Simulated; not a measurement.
# CoMo2B2, r2SCAN: a self-consistent calculation at fixed positions

Program: an electronic-structure code (development build), plane waves with its own PAW datasets. The cell is a known structure type with other elements put in, at an estimated volume. It was generated, and needn't be a real material.

## Input

Lengths are in Å, energies in eV and positions fractional. Keys for the starting density, mixing and convergence are left out.

```yaml
crystal:
  lattice:
    - [0.0, 0.0, 3.189567]
    - [3.545635, -2.281844, 1.594783]
    - [3.545635, 2.281844, -1.594783]
  atoms:
    - { symbol: Co, position: [0.0, 0.0, 0.0] }
    - { symbol: Mo, position: [0.5, 0.7, 0.7] }
    - { symbol: Mo, position: [0.5, 0.3, 0.3] }
    - { symbol: B, position: [0.8, 0.7, 0.3] }
    - { symbol: B, position: [0.2, 0.3, 0.7] }
kpoints:
  mp_grid: { grid: [7, 5, 5], shift: [0.5, 0.0, 0.0] }
magnetization:
  spin_polarized: false
scf:
  occupations: { method: gaussian, width: 0.0198 }
  lower_state_search: "off"
hamiltonian:
  pseudopotentials: { kind: paw }
  xc: r2scan
basis:
  ecutwfc: 500
```

## Result

- Free energy: -15382.1341 eV per cell, -3076.4268 eV per atom (its zero depends on the PAW datasets)
- Energy extrapolated to zero smearing: -15382.1338 eV per cell
- Valence electrons: 51
- k-points at the start of the run: 54
- Spin: not polarised

Electrons near each atom are the smooth valence density's integral over a sphere (radii in Å: Co 1.39, Mo 1.40, B 1.15). The spheres may overlap, only waves up to 11 Å⁻¹ are summed, and the values aren't ionic charges.

| Atom | Electrons |
|---|---|
| Co 1 | 17.57 |
| Mo 2 | 12.95 |
| Mo 3 | 12.95 |
| B 4 | 3.23 |
| B 5 | 3.23 |

Long-wave Fourier components of the smooth valence density, as its integral over the cell times exp(-iG·r), in electrons:

| h k l | d, Å | Re | Im |
|---|---|---|---|
| 0 0 1 | 3.838 | 6.98 | 0.00 |
| 0 1 0 | 3.838 | 6.98 | 0.00 |
| 0 1 1 | 3.546 | 2.56 | 0.00 |
| 1 0 -1 | 2.909 | 14.4 | 0.00 |
| 1 1 0 | 2.909 | 14.4 | 0.00 |
| 1 1 -1 | 2.614 | -0.68 | 0.00 |
| 1 0 0 | 2.614 | -0.69 | 0.00 |
| 0 1 -1 | 2.282 | 20.1 | 0.00 |
| 1 0 -2 | 2.104 | 17.9 | 0.00 |
| 1 2 0 | 2.104 | 17.9 | 0.00 |
| 1 1 1 | 2.104 | 17.9 | 0.00 |
| 1 -1 -1 | 2.104 | 17.9 | 0.00 |
| 0 1 2 | 2.099 | 17.2 | 0.00 |
| 0 2 1 | 2.099 | 17.2 | 0.00 |

This state isn't known to be the ground state.
